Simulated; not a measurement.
# Ca2F12Ti2, PBE +U: a self-consistent calculation at fixed positions

Program: an electronic-structure code (development build), plane waves with its own PAW datasets. The cell matches entry 1533036 of the Crystallography Open Database, at 1.014 times its volume per atom.

## Input

Lengths are in Å, energies in eV and positions fractional. Keys for the starting density, mixing and convergence are left out.

```yaml
crystal:
  lattice:
    - [0.0, 3.34746414, 9.46807869]
    - [-2.89899629, -1.67374212, 9.46807869]
    - [2.89899629, -1.67374212, 9.46807869]
  atoms:
    - { symbol: Ca, position: [0.25, 0.25, 0.25] }
    - { symbol: Ca, position: [0.75, 0.75, 0.75] }
    - { symbol: F, position: [0.362, 0.362, 0.872] }
    - { symbol: F, position: [0.862, 0.862, 0.372] }
    - { symbol: F, position: [0.372, 0.862, 0.862] }
    - { symbol: F, position: [0.872, 0.362, 0.362] }
    - { symbol: F, position: [0.362, 0.872, 0.362] }
    - { symbol: F, position: [0.862, 0.372, 0.862] }
    - { symbol: F, position: [0.138, 0.138, 0.628] }
    - { symbol: F, position: [0.638, 0.638, 0.128] }
    - { symbol: F, position: [0.138, 0.628, 0.138] }
    - { symbol: F, position: [0.638, 0.128, 0.638] }
    - { symbol: F, position: [0.128, 0.638, 0.638] }
    - { symbol: F, position: [0.628, 0.138, 0.138] }
    - { symbol: Ti, position: [0.0, 0.0, 0.0] }
    - { symbol: Ti, position: [0.5, 0.5, 0.5] }
kpoints:
  mp_grid: { grid: [4, 4, 4], shift: [0.5, 0.5, 0.5] }
magnetization:
  spin_polarized: true
scf:
  occupations: { method: fermi_dirac }
hamiltonian:
  pseudopotentials: { kind: paw }
  xc: pbe
  hubbard:
    projectors: all-electron-ortho-atomic
    sites: [{ species: Ti, l: d, u_eff: 6.44 }]
basis:
  ecutwfc: 420
```

## Result

- Free energy: -18346.9355 eV per cell, -1146.6835 eV per atom (its zero depends on the PAW datasets)
- Energy extrapolated to zero smearing: -18346.9355 eV per cell
- Valence electrons: 128
- k-points at the start of the run: 10
- Spin: collinear, with every site's spin moment under 0.01 μB

Electrons near each atom are the smooth valence density's integral over a sphere (radii in Å: Ca 1.40, F 0.96, Ti 1.40). The spheres may overlap, only waves up to 11 Å⁻¹ are summed, and the values aren't ionic charges.

| Atom | Electrons |
|---|---|
| Ca 1 | 8.71 |
| Ca 2 | 8.71 |
| F 3 | 6.74 |
| F 4 | 6.74 |
| F 5 | 6.74 |
| F 6 | 6.74 |
| F 7 | 6.74 |
| F 8 | 6.74 |
| F 9 | 6.74 |
| F 10 | 6.74 |
| F 11 | 6.74 |
| F 12 | 6.74 |
| F 13 | 6.74 |
| F 14 | 6.74 |
| Ti 15 | 11.55 |
| Ti 16 | 11.55 |

Long-wave Fourier components of the smooth valence density, as the integral over the cell of the density times exp(-iG·r), in electrons:

| h k l | d, Å | Re | Im |
|---|---|---|---|
| 0 1 1 | 4.734 | 4.01 | 0.00 |
| 1 0 1 | 4.734 | 4.01 | 0.00 |
| 1 1 0 | 4.734 | 4.01 | 0.00 |
| 2 2 2 | 4.734 | 30.9 | 0.00 |
| 1 1 2 | 4.100 | 54.3 | 0.00 |
| 1 2 1 | 4.100 | 54.3 | 0.00 |
| 2 1 1 | 4.100 | 54.3 | 0.00 |
| 0 1 -1 | 2.899 | 2.82 | 0.00 |
| 1 0 -1 | 2.899 | 2.82 | 0.00 |
| 1 -1 0 | 2.899 | 2.82 | 0.00 |
| 2 3 3 | 2.899 | 4.59 | 0.00 |
| 3 2 3 | 2.899 | 4.59 | 0.00 |
| 3 3 2 | 2.899 | 4.59 | 0.00 |
| 0 0 2 | 2.472 | -4.75 | 0.00 |

This state isn't known to be the ground state.
